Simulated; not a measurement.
# LuI2O2, r2SCAN: a self-consistent calculation at fixed positions

Program: an electronic-structure code (development build), plane waves with its own PAW datasets. The cell is a crystal's, with a point defect. It was generated, and needn't be a real material.

## Input

Lengths are in Å, energies in eV and positions fractional. Keys for the starting density, mixing and convergence are left out.

```yaml
crystal:
  lattice:
    - [3.955718, -0.029787, -0.000214]
    - [-0.029787, 3.92811, 0.039006]
    - [-0.00051, 0.092892, 9.347935]
  atoms:
    - { symbol: Lu, position: [0.245054, 0.247643, 0.625107] }
    - { symbol: I, position: [0.289715, 0.270139, 0.177148] }
    - { symbol: I, position: [0.643864, 0.720868, 0.794351] }
    - { symbol: O, position: [0.732928, 0.370647, 0.518133] }
    - { symbol: O, position: [0.225153, 0.732643, 0.511577] }
kpoints:
  mp_grid: { grid: [5, 5, 2], shift: [0.5, 0.0, 0.5] }
magnetization:
  spin_polarized: false
scf:
  occupations: { method: cold, width: 0.0646 }
  lower_state_search: "off"
hamiltonian:
  pseudopotentials: { kind: paw }
  xc: r2scan
basis:
  ecutwfc: 500
```

## Result

- Free energy: -30935.4595 eV per cell, -6187.0919 eV per atom (its zero depends on the PAW datasets)
- Energy extrapolated to zero smearing: -30935.4590 eV per cell
- Valence electrons: 71
- k-points at the start of the run: 25
- Spin: not polarised

Electrons near each atom are the smooth valence density's integral over a sphere (radii in Å: Lu 1.40, I 1.40, O 0.95). The spheres may overlap, only waves up to 11 Å⁻¹ are summed, and the values aren't ionic charges.

| Atom | Electrons |
|---|---|
| Lu 1 | 22.95 |
| I 2 | 14.82 |
| I 3 | 15.15 |
| O 4 | 5.44 |
| O 5 | 5.44 |

Long-wave Fourier components of the smooth valence density, as its integral over the cell times exp(-iG·r), in electrons:

| h k l | d, Å | Re | Im |
|---|---|---|---|
| 0 0 1 | 9.347 | -17.0 | 18.8 |
| 0 0 2 | 4.673 | -8.86 | -26.1 |
| 1 0 0 | 3.955 | -9.86 | -21.7 |
| 0 1 0 | 3.927 | -7.56 | -18.1 |
| 0 1 1 | 3.647 | -5.50 | 9.11 |
| 1 0 1 | 3.643 | -9.68 | 6.81 |
| 1 0 -1 | 3.643 | 1.86 | 14.9 |
| 0 1 -1 | 3.595 | 10.3 | 11.0 |
| 0 0 3 | 3.115 | -13.9 | 9.83 |
| 0 1 2 | 3.036 | -31.8 | -0.70 |
| 1 0 2 | 3.019 | -21.8 | -2.75 |
| 1 0 -2 | 3.019 | 36.1 | 1.01 |
| 0 1 -2 | 2.978 | 29.2 | -1.74 |
| 1 -1 0 | 2.808 | 27.3 | 0.09 |

This state isn't known to be the ground state.
